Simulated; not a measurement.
# Bi4O10Ge2, LDA: a self-consistent calculation at fixed positions

Program: an electronic-structure code (development build), plane waves with its own PAW datasets. The cell is disordered. It was generated, and needn't be a real material.

## Input

Lengths are in Å, energies in eV and positions fractional. Keys for the starting density, mixing and convergence are left out.

```yaml
crystal:
  lattice:
    - [6.786315, 0.292519, -0.570268]
    - [-0.701971, 5.363431, -1.041064]
    - [-0.086639, 0.702342, 6.768679]
  atoms:
    - { symbol: Bi, position: [0.568135, 0.841986, 0.871037] }
    - { symbol: Bi, position: [0.938416, 0.881484, 0.581853] }
    - { symbol: Bi, position: [0.529846, 0.513381, 0.459778] }
    - { symbol: Bi, position: [0.244443, 0.205967, 0.112312] }
    - { symbol: O, position: [0.869102, 0.079889, 0.078509] }
    - { symbol: O, position: [0.217459, 0.641426, 0.740875] }
    - { symbol: O, position: [0.307907, 0.062252, 0.655515] }
    - { symbol: O, position: [0.713087, 0.366729, 0.15407] }
    - { symbol: O, position: [0.410703, 0.388438, 0.804487] }
    - { symbol: O, position: [0.064681, 0.445827, 0.49646] }
    - { symbol: Ge, position: [0.768122, 0.332368, 0.806448] }
    - { symbol: Ge, position: [0.602329, 0.003749, 0.305313] }
    - { symbol: O, position: [0.838007, 0.714422, 0.166567] }
    - { symbol: O, position: [0.354915, 0.676056, 0.140942] }
    - { symbol: O, position: [0.111978, 0.293618, 0.755829] }
    - { symbol: O, position: [0.255617, 0.836234, 0.389506] }
kpoints:
  mp_grid: { grid: [3, 4, 3], shift: [0.5, 0.0, 0.5] }
magnetization:
  spin_polarized: false
scf:
  occupations: { method: fermi_dirac }
  lower_state_search: "off"
hamiltonian:
  pseudopotentials: { kind: paw }
  xc: lda
basis:
  ecutwfc: 420
```

## Result

- Free energy: -62292.8850 eV per cell, -3893.3053 eV per atom (its zero depends on the PAW datasets)
- Energy extrapolated to zero smearing: -62292.6835 eV per cell
- Valence electrons: 148
- k-points at the start of the run: 19
- Spin: not polarised

Electrons near each atom are the smooth valence density's integral over a sphere (radii in Å: Bi 1.40, O 0.95, Ge 1.40). The spheres may overlap, only waves up to 11 Å⁻¹ are summed, and the values aren't ionic charges.

| Atom | Electrons |
|---|---|
| Bi 1 | 12.63 |
| Bi 2 | 12.56 |
| Bi 3 | 12.65 |
| Bi 4 | 12.48 |
| O 5 | 5.34 |
| O 6 | 5.25 |
| O 7 | 5.27 |
| O 8 | 5.31 |
| O 9 | 5.34 |
| O 10 | 5.23 |
| Ge 11 | 12.49 |
| Ge 12 | 12.59 |
| O 13 | 5.25 |
| O 14 | 5.35 |
| O 15 | 5.30 |
| O 16 | 5.28 |

Long-wave Fourier components of the smooth valence density, as the integral over the cell of the density times exp(-iG·r), in electrons:

| h k l | d, Å | Re | Im |
|---|---|---|---|
| 1 0 0 | 6.767 | -14.9 | 4.54 |
| 0 0 1 | 6.748 | -1.67 | 4.88 |
| 0 1 0 | 5.471 | 3.75 | -3.34 |
| 1 0 -1 | 5.031 | -6.96 | -4.23 |
| 1 0 1 | 4.560 | -2.18 | 13.7 |
| 0 1 -1 | 4.457 | -1.98 | -3.53 |
| 1 -1 0 | 4.426 | 3.76 | 9.25 |
| 1 1 0 | 4.102 | 1.84 | -2.04 |
| 0 1 1 | 4.069 | 7.50 | -21.9 |
| 1 1 -1 | 3.725 | -12.1 | -15.2 |
| 1 -1 1 | 3.720 | -3.86 | 8.59 |
| 1 -1 -1 | 3.683 | -1.43 | 9.36 |
| 2 0 0 | 3.384 | -9.60 | -2.71 |
| 0 0 2 | 3.374 | -13.8 | -3.60 |

This state isn't known to be the ground state.
